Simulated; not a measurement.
# Ru3LuB2, a composed functional: a self-consistent calculation at fixed positions

Program: an electronic-structure code (development build), plane waves with its own PAW datasets. The cell is strained, with displaced atoms. It was generated, and needn't be a real material.

## Input

Lengths are in Å, energies in eV and positions fractional. Keys for the starting density, mixing and convergence are left out.

```yaml
crystal:
  lattice:
    - [2.813191, 4.836787, 0.074753]
    - [-2.771711, 4.812839, 0.004069]
    - [0.039196, 0.025235, 3.057237]
  atoms:
    - { symbol: Ru, position: [0.503361, 0.501547, 0.467258] }
    - { symbol: Ru, position: [0.510224, 0.98949, 0.497702] }
    - { symbol: Ru, position: [0.997299, 0.49058, 0.508436] }
    - { symbol: Lu, position: [0.00981, 0.99128, 0.993828] }
    - { symbol: B, position: [0.319426, 0.335302, 0.025409] }
    - { symbol: B, position: [0.667168, 0.654364, 0.010293] }
kpoints:
  mp_grid: { grid: [2, 2, 4], shift: [0, 0, 0] }
magnetization:
  spin_polarized: false
scf:
  occupations: { method: fermi_dirac }
hamiltonian:
  pseudopotentials: { kind: paw }
  xc: { exchange: pbe, correlation: pbe, exx: { coeff: 0.228 } }
basis:
  ecutwfc: 420
```

## Result

The hybrid ran on the mesh above. Its free energy and density were then corrected to a 4×4×6 mesh, by adding the change that a PBE run showed between the two meshes.

- Free energy: -32684.3856 eV per cell, -5447.3976 eV per atom (its zero depends on the PAW datasets)
- Valence electrons: 79
- k-points at the start of the run: 12
- Spin: not polarised

Electrons near each atom are the smooth valence density's integral over a sphere (radii in Å: Ru 1.40, Lu 1.40, B 1.15). The spheres may overlap, only waves up to 11 Å⁻¹ are summed, and the values aren't ionic charges.

| Atom | Electrons |
|---|---|
| Ru 1 | 15.46 |
| Ru 2 | 15.40 |
| Ru 3 | 15.48 |
| Lu 4 | 22.79 |
| B 5 | 2.98 |
| B 6 | 3.13 |

Long-wave Fourier components of the smooth valence density, as its integral over the cell times exp(-iG·r), in electrons:

| h k l | d, Å | Re | Im |
|---|---|---|---|
| 1 0 0 | 4.850 | 5.98 | -0.05 |
| 1 1 0 | 4.824 | 5.86 | -1.74 |
| 0 1 0 | 4.815 | 5.61 | 1.30 |
| 0 0 1 | 3.056 | -9.12 | -1.32 |
| 2 1 0 | 2.797 | 9.59 | -1.75 |
| 1 -1 0 | 2.792 | 9.57 | -0.41 |
| 1 2 0 | 2.777 | 9.50 | 2.01 |
| 1 0 1 | 2.622 | 22.9 | 1.20 |
| 1 1 1 | 2.601 | 23.2 | -0.59 |
| 0 1 -1 | 2.597 | 22.7 | -1.20 |
| 0 1 1 | 2.564 | 22.3 | 2.57 |
| 1 1 -1 | 2.563 | 22.8 | 1.96 |
| 1 0 -1 | 2.551 | 22.5 | -4.74 |
| 2 0 0 | 2.425 | 36.5 | -2.98 |

This state isn't known to be the ground state.
